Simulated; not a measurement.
# Th2Au4In2, r2SCAN: a self-consistent calculation at fixed positions

Program: an electronic-structure code (development build), plane waves with its own PAW datasets. The cell is strained, with displaced atoms. It was generated, and needn't be a real material.

## Input

Lengths are in Å, energies in eV and positions fractional. Keys for the starting density, mixing and convergence are left out.

```yaml
crystal:
  lattice:
    - [-3.451859, 6.955501, 3.469922]
    - [3.5367, -0.040987, 3.636737]
    - [3.538394, 3.542359, -0.042681]
  atoms:
    - { symbol: Th, position: [0.247713, 0.749096, 0.503891] }
    - { symbol: Th, position: [0.754712, 0.260429, 0.499973] }
    - { symbol: Au, position: [0.115798, 0.360254, 0.245044] }
    - { symbol: Au, position: [0.636508, 0.872069, 0.250577] }
    - { symbol: Au, position: [0.36434, 0.134861, 0.737621] }
    - { symbol: Au, position: [0.869181, 0.605966, 0.768545] }
    - { symbol: In, position: [0.98027, 0.017307, 0.983926] }
    - { symbol: In, position: [0.496678, 0.51827, 0.952291] }
kpoints:
  mp_grid: { grid: [3, 4, 4], shift: [0.0, 0.5, 0.5] }
magnetization:
  spin_polarized: false
scf:
  occupations: { method: fermi_dirac }
  lower_state_search: "off"
hamiltonian:
  pseudopotentials: { kind: paw }
  xc: r2scan
basis:
  ecutwfc: 500
```

## Result

- Free energy: -90371.9815 eV per cell, -11296.4977 eV per atom (its zero depends on the PAW datasets)
- Energy extrapolated to zero smearing: -90371.9164 eV per cell
- Valence electrons: 126
- k-points at the start of the run: 24
- Spin: not polarised

Electrons near each atom are the smooth valence density's integral over a sphere (radii in Å: Th 1.40, Au 1.40, In 1.40). The spheres may overlap, only waves up to 11 Å⁻¹ are summed, and the values aren't ionic charges.

| Atom | Electrons |
|---|---|
| Th 1 | 8.50 |
| Th 2 | 8.55 |
| Au 3 | 17.98 |
| Au 4 | 17.99 |
| Au 5 | 17.96 |
| Au 6 | 18.00 |
| In 7 | 11.51 |
| In 8 | 11.46 |

Long-wave Fourier components of the smooth valence density, as its integral over the cell times exp(-iG·r), in electrons:

| h k l | d, Å | Re | Im |
|---|---|---|---|
| 1 0 0 | 8.037 | 2.39 | 2.47 |
| 0 1 0 | 4.390 | -1.53 | -2.67 |
| 1 0 1 | 4.305 | 4.16 | -0.20 |
| 0 1 1 | 4.266 | -0.72 | -2.93 |
| 0 0 1 | 4.149 | 6.92 | 3.81 |
| 1 -1 0 | 4.144 | 8.59 | 3.31 |
| 1 1 1 | 4.084 | 6.29 | 3.47 |
| 2 0 0 | 4.018 | 2.95 | 2.97 |
| 1 1 0 | 3.615 | -25.9 | -4.58 |
| 2 0 1 | 3.518 | -26.5 | 3.28 |
| 1 -1 -1 | 3.516 | -26.2 | 1.00 |
| 1 0 -1 | 3.275 | 0.48 | 4.85 |
| 2 -1 0 | 3.236 | -4.00 | 1.00 |
| 2 1 1 | 3.228 | -4.63 | 2.48 |

This state isn't known to be the ground state.
